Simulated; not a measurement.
# Br4Cu4Se4Hg4, r2SCAN: a self-consistent calculation at fixed positions

Program: an electronic-structure code (development build), plane waves with its own PAW datasets. The cell is strained, with displaced atoms. It was generated, and needn't be a real material.

## Input

Lengths are in Å, energies in eV and positions fractional. Keys for the starting density, mixing and convergence are left out.

```yaml
crystal:
  lattice:
    - [10.343041, 0.061681, 0.005407]
    - [0.026073, 4.399646, -0.024624]
    - [0.004906, -0.052857, 9.174579]
  atoms:
    - { symbol: Br, position: [0.252557, 0.970703, 0.461463] }
    - { symbol: Br, position: [0.769764, 0.97605, 0.522366] }
    - { symbol: Cu, position: [0.102265, 0.011675, 0.218002] }
    - { symbol: Cu, position: [0.400956, 0.022723, 0.214263] }
    - { symbol: Cu, position: [0.563984, 0.959634, 0.783194] }
    - { symbol: Cu, position: [0.929296, 0.957734, 0.772875] }
    - { symbol: Br, position: [0.256953, 0.966243, 0.020293] }
    - { symbol: Br, position: [0.756212, 0.034385, 0.964872] }
    - { symbol: Se, position: [0.01107, 0.489058, 0.753582] }
    - { symbol: Se, position: [0.492138, 0.521553, 0.735763] }
    - { symbol: Se, position: [0.520366, 0.471103, 0.232381] }
    - { symbol: Se, position: [0.009319, 0.495548, 0.228581] }
    - { symbol: Hg, position: [0.246521, 0.520543, 0.780053] }
    - { symbol: Hg, position: [0.739104, 0.50123, 0.215673] }
    - { symbol: Hg, position: [0.001725, 0.508811, 0.52027] }
    - { symbol: Hg, position: [0.501374, 0.458508, 0.493321] }
kpoints:
  mp_grid: { grid: [2, 4, 2], shift: [0.5, 0.0, 0.5] }
magnetization:
  spin_polarized: false
scf:
  occupations: { method: cold, width: 0.021 }
  lower_state_search: "off"
hamiltonian:
  pseudopotentials: { kind: paw }
  xc: r2scan
basis:
  ecutwfc: 500
```

## Result

- Free energy: -114922.9114 eV per cell, -7182.6820 eV per atom (its zero depends on the PAW datasets)
- Energy extrapolated to zero smearing: -114922.9114 eV per cell
- Valence electrons: 248
- k-points at the start of the run: 8
- Spin: not polarised

Electrons near each atom are the smooth valence density's integral over a sphere (radii in Å: Br 1.40, Cu 1.40, Se 1.40, Hg 1.40). The spheres may overlap, only waves up to 11 Å⁻¹ are summed, and the values aren't ionic charges.

| Atom | Electrons |
|---|---|
| Br 1 | 6.09 |
| Br 2 | 6.06 |
| Cu 3 | 18.50 |
| Cu 4 | 18.45 |
| Cu 5 | 18.54 |
| Cu 6 | 18.51 |
| Br 7 | 6.17 |
| Br 8 | 6.13 |
| Se 9 | 15.66 |
| Se 10 | 15.53 |
| Se 11 | 15.39 |
| Se 12 | 15.03 |
| Hg 13 | 18.60 |
| Hg 14 | 18.61 |
| Hg 15 | 18.82 |
| Hg 16 | 18.79 |

Long-wave Fourier components of the smooth valence density, as its integral over the cell times exp(-iG·r), in electrons:

| h k l | d, Å | Re | Im |
|---|---|---|---|
| 1 0 0 | 10.342 | -0.62 | -7.53 |
| 0 0 1 | 9.174 | -13.0 | 1.98 |
| 1 0 1 | 6.867 | -1.65 | 3.37 |
| 1 0 -1 | 6.859 | 1.25 | -6.20 |
| 2 0 0 | 5.171 | 66.9 | -6.24 |
| 0 0 2 | 4.587 | -94.0 | -12.3 |
| 2 0 1 | 4.507 | -36.9 | 11.9 |
| 2 0 -1 | 4.503 | -22.4 | -15.0 |
| 0 1 0 | 4.399 | -31.0 | 3.60 |
| 1 0 2 | 4.195 | -0.18 | 2.39 |
| 1 0 -2 | 4.191 | 0.26 | 9.73 |
| 1 1 0 | 4.066 | -1.46 | -0.45 |
| 1 -1 0 | 4.031 | 1.29 | -10.6 |
| 0 1 -1 | 3.984 | 50.0 | 4.42 |

This state isn't known to be the ground state.
